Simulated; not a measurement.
# Dy2S4, PBE0: a self-consistent calculation at fixed positions

Program: an electronic-structure code (development build), plane waves with its own PAW datasets. The cell is a known structure type with other elements put in, at an estimated volume. It was generated, and needn't be a real material.

## Input

Lengths are in Å, energies in eV and positions fractional. Keys for the starting density, mixing and convergence are left out.

```yaml
crystal:
  lattice:
    - [0.0, 3.900481, 3.900481]
    - [3.900481, 0.0, 3.900481]
    - [3.900481, 3.900481, 0.0]
  atoms:
    - { symbol: Dy, position: [0.0, 0.0, 0.0], spin: 5.0 }
    - { symbol: Dy, position: [0.25, 0.25, 0.25], spin: 5.0 }
    - { symbol: S, position: [0.625, 0.625, 0.625] }
    - { symbol: S, position: [0.125, 0.625, 0.625] }
    - { symbol: S, position: [0.625, 0.625, 0.125] }
    - { symbol: S, position: [0.625, 0.125, 0.625] }
kpoints:
  mp_grid: { grid: [2, 2, 2], shift: [0, 0, 0] }
magnetization:
  spin_polarized: true
scf:
  occupations: { method: fermi_dirac }
hamiltonian:
  pseudopotentials: { kind: paw }
  xc: pbe0
basis:
  ecutwfc: 420
```

## Result

- Free energy: -24821.6919 eV per cell, -4136.9486 eV per atom (its zero depends on the PAW datasets)
- Energy extrapolated to zero smearing: -24821.6910 eV per cell
- Valence electrons: 64
- Spin: collinear
- Total spin moment of the cell: about 11.0 μB

Electrons near each atom are the smooth valence density's integral over a sphere (radii in Å: Dy 1.40, S 1.32). The spheres may overlap, only waves up to 11 Å⁻¹ are summed, and the values aren't ionic charges. The spin moments are the program's own, from other spheres that don't overlap.

| Atom | Electrons | Spin moment, μB |
|---|---|---|
| Dy 1 | 17.60 | 5.33 |
| Dy 2 | 17.60 | 5.33 |
| S 3 | 5.17 | -0.03 |
| S 4 | 5.17 | -0.03 |
| S 5 | 5.17 | -0.03 |
| S 6 | 5.17 | -0.03 |

Long-wave Fourier components of the smooth valence density, as its integral over the cell times exp(-iG·r), in electrons:

| h k l | d, Å | Re | Im |
|---|---|---|---|
| 0 0 1 | 4.504 | 9.75 | -9.75 |
| 0 1 0 | 4.504 | 9.75 | -9.75 |
| 1 0 0 | 4.504 | 9.75 | -9.75 |
| 1 1 1 | 4.504 | 9.75 | 9.75 |
| 0 1 -1 | 2.758 | 23.1 | 0.00 |
| 1 0 -1 | 2.758 | 23.1 | 0.00 |
| 1 1 2 | 2.758 | 23.1 | 0.00 |
| 1 2 1 | 2.758 | 23.1 | 0.00 |
| 1 -1 0 | 2.758 | 23.1 | 0.00 |
| 2 1 1 | 2.758 | 23.1 | 0.00 |
| 0 1 2 | 2.352 | 12.3 | 12.3 |
| 0 2 1 | 2.352 | 12.3 | 12.3 |
| 1 0 2 | 2.352 | 12.3 | 12.3 |
| 1 2 2 | 2.352 | 12.3 | -12.3 |

This state isn't known to be the ground state. A hybrid can settle in a wrong state on a partly filled d or f shell, so these values are doubtful.
